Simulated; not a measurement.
# Pt10Au20, r2SCAN: a self-consistent calculation at fixed positions

Program: an electronic-structure code (development build), plane waves with its own PAW datasets. The cell is a slab in vacuum. It was generated, and needn't be a real material.

## Input

Lengths are in Å, energies in eV and positions fractional. Keys for the starting density, mixing and convergence are left out.

```yaml
crystal:
  lattice:
    - [3.544152, 0.0, 0.0]
    - [1.726988, -3.029464, 0.0]
    - [0.0, 0.0, 55.226999]
  atoms:
    - { symbol: Pt, position: [0.023028, 0.988334, 0.008831] }
    - { symbol: Pt, position: [0.940803, 0.027487, 0.092033] }
    - { symbol: Pt, position: [0.014126, 0.999751, 0.168062] }
    - { symbol: Pt, position: [0.977637, 0.030708, 0.249932] }
    - { symbol: Pt, position: [0.107999, 0.97726, 0.329376] }
    - { symbol: Pt, position: [0.0728, 0.975396, 0.407702] }
    - { symbol: Pt, position: [0.087344, 0.003765, 0.488217] }
    - { symbol: Pt, position: [0.128085, 0.967604, 0.568837] }
    - { symbol: Pt, position: [0.101386, 0.017759, 0.646757] }
    - { symbol: Pt, position: [0.119852, 0.031659, 0.730273] }
    - { symbol: Au, position: [0.310545, 0.332835, 0.030277] }
    - { symbol: Au, position: [0.335854, 0.345349, 0.108855] }
    - { symbol: Au, position: [0.375752, 0.353609, 0.187226] }
    - { symbol: Au, position: [0.380628, 0.326279, 0.268968] }
    - { symbol: Au, position: [0.381774, 0.334421, 0.347255] }
    - { symbol: Au, position: [0.315103, 0.38105, 0.427097] }
    - { symbol: Au, position: [0.380001, 0.361601, 0.509087] }
    - { symbol: Au, position: [0.479973, 0.363858, 0.587426] }
    - { symbol: Au, position: [0.469455, 0.366357, 0.668947] }
    - { symbol: Au, position: [0.451691, 0.366058, 0.748967] }
    - { symbol: Au, position: [0.684792, 0.674039, 0.069509] }
    - { symbol: Au, position: [0.685823, 0.672499, 0.147861] }
    - { symbol: Au, position: [0.677421, 0.64573, 0.227855] }
    - { symbol: Au, position: [0.751789, 0.650634, 0.308061] }
    - { symbol: Au, position: [0.753788, 0.703609, 0.387208] }
    - { symbol: Au, position: [0.744067, 0.707106, 0.467495] }
    - { symbol: Au, position: [0.773205, 0.687514, 0.548904] }
    - { symbol: Au, position: [0.780326, 0.69371, 0.628471] }
    - { symbol: Au, position: [0.789569, 0.693434, 0.709284] }
    - { symbol: Au, position: [0.809893, 0.680422, 0.784374] }
kpoints:
  mp_grid: { grid: [6, 6, 1], shift: [0.0, 0.5, 0.0] }
magnetization:
  spin_polarized: false
scf:
  occupations: { method: cold, width: 0.2221 }
  lower_state_search: "off"
hamiltonian:
  pseudopotentials: { kind: paw }
  xc: r2scan
basis:
  ecutwfc: 500
```

## Result

- Free energy: -388569.9218 eV per cell, -12952.3307 eV per atom (its zero depends on the PAW datasets)
- Energy extrapolated to zero smearing: -388569.9386 eV per cell
- Valence electrons: 560
- k-points at the start of the run: 18
- Spin: not polarised

Electrons near each atom are the smooth valence density's integral over a sphere (radii in Å: Pt 1.40, Au 1.40). The spheres may overlap, only waves up to 11 Å⁻¹ are summed, and the values aren't ionic charges.

| Atom | Electrons |
|---|---|
| Pt 1 | 17.32 |
| Pt 2 | 18.61 |
| Pt 3 | 18.41 |
| Pt 4 | 18.39 |
| Pt 5 | 18.51 |
| Pt 6 | 18.67 |
| Pt 7 | 18.23 |
| Pt 8 | 18.64 |
| Pt 9 | 18.33 |
| Pt 10 | 18.36 |
| Au 11 | 18.37 |
| Au 12 | 18.95 |
| Au 13 | 18.65 |
| Au 14 | 18.72 |
| Au 15 | 18.83 |
| Au 16 | 18.79 |
| Au 17 | 18.49 |
| Au 18 | 18.81 |
| Au 19 | 18.39 |
| Au 20 | 18.68 |
| Au 21 | 18.45 |
| Au 22 | 18.55 |
| Au 23 | 18.42 |
| Au 24 | 18.47 |
| Au 25 | 18.64 |
| Au 26 | 18.48 |
| Au 27 | 18.60 |
| Au 28 | 18.69 |
| Au 29 | 18.46 |
| Au 30 | 17.70 |

Long-wave Fourier components of the smooth valence density, as its integral over the cell times exp(-iG·r), in electrons:

| h k l | d, Å | Re | Im |
|---|---|---|---|
| 0 0 1 | 55.227 | -104 | -80.6 |
| 0 0 2 | 27.613 | -28.5 | -102 |
| 0 0 3 | 18.409 | 26.5 | -64.9 |
| 0 0 4 | 13.807 | 24.4 | -17.2 |
| 0 0 5 | 11.045 | -1.63 | 8.08 |
| 0 0 6 | 9.204 | -17.4 | -10.8 |
| 0 0 7 | 7.890 | 2.71 | -27.9 |
| 0 0 8 | 6.903 | 21.1 | -16.2 |
| 0 0 9 | 6.136 | 11.9 | 4.83 |
| 0 0 10 | 5.523 | -5.41 | 1.94 |
| 0 0 11 | 5.021 | 11.2 | -15.7 |
| 0 0 12 | 4.602 | 82.6 | 35.3 |
| 0 0 13 | 4.248 | -32.4 | -115 |
| 0 0 14 | 3.945 | 8.23 | -17.1 |

This state isn't known to be the ground state.
